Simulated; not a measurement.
# Ba2Ga2Eu, a composed functional: a self-consistent calculation at fixed positions

Program: an electronic-structure code (development build), plane waves with its own PAW datasets. The cell is disordered. It was generated, and needn't be a real material.

## Input

Lengths are in Å, energies in eV and positions fractional. Keys for the starting density, mixing and convergence are left out.

```yaml
crystal:
  lattice:
    - [5.948702, -0.229097, 0.165954]
    - [-0.421654, 6.428828, 1.891461]
    - [0.877138, -1.30576, 4.871027]
  atoms:
    - { symbol: Ba, position: [0.142297, 0.828886, 0.55774] }
    - { symbol: Ba, position: [0.587814, 0.49007, 0.649258] }
    - { symbol: Ga, position: [0.872495, 0.169961, 0.858278] }
    - { symbol: Ga, position: [0.446718, 0.992586, 0.981833] }
    - { symbol: Eu, position: [0.146802, 0.332801, 0.263572] }
kpoints:
  mp_grid: { grid: [3, 3, 4], shift: [0.5, 0.0, 0.0] }
magnetization:
  spin_polarized: false
scf:
  occupations: { method: fermi_dirac }
  lower_state_search: "off"
hamiltonian:
  pseudopotentials: { kind: paw }
  xc: { exchange: { slater: 0.3, rpbe: 0.7 }, correlation: pbe }
basis:
  ecutwfc: 420
```

## Result

- Free energy: -27964.2799 eV per cell, -5592.8560 eV per atom (its zero depends on the PAW datasets)
- Energy extrapolated to zero smearing: -27963.7690 eV per cell
- Valence electrons: 63
- k-points at the start of the run: 19
- Spin: not polarised

Electrons near each atom are the smooth valence density's integral over a sphere (radii in Å: Ba 1.40, Ga 1.40, Eu 1.40). The spheres may overlap, only waves up to 11 Å⁻¹ are summed, and the values aren't ionic charges.

| Atom | Electrons |
|---|---|
| Ba 1 | 7.42 |
| Ba 2 | 7.40 |
| Ga 3 | 11.87 |
| Ga 4 | 11.80 |
| Eu 5 | 14.77 |

Long-wave Fourier components of the smooth valence density, as its integral over the cell times exp(-iG·r), in electrons:

| h k l | d, Å | Re | Im |
|---|---|---|---|
| 0 1 0 | 6.683 | 6.42 | -16.4 |
| 1 0 0 | 5.799 | 4.07 | -8.56 |
| 0 0 1 | 5.005 | 7.40 | 4.19 |
| 1 -1 0 | 4.605 | -6.23 | 10.3 |
| 1 0 1 | 4.255 | -22.5 | -0.79 |
| 1 1 0 | 4.184 | -1.58 | -9.91 |
| 0 1 1 | 4.071 | 10.2 | -0.80 |
| 0 1 -1 | 3.944 | 19.0 | -15.8 |
| 1 -1 1 | 3.661 | -5.46 | 2.39 |
| 1 1 1 | 3.522 | -6.00 | 17.0 |
| 1 0 -1 | 3.448 | 8.38 | 7.83 |
| 0 2 0 | 3.341 | 0.90 | 5.68 |
| 1 -1 -1 | 3.169 | -16.8 | 11.7 |
| 1 -2 0 | 3.024 | -33.3 | 0.30 |

This state isn't known to be the ground state.
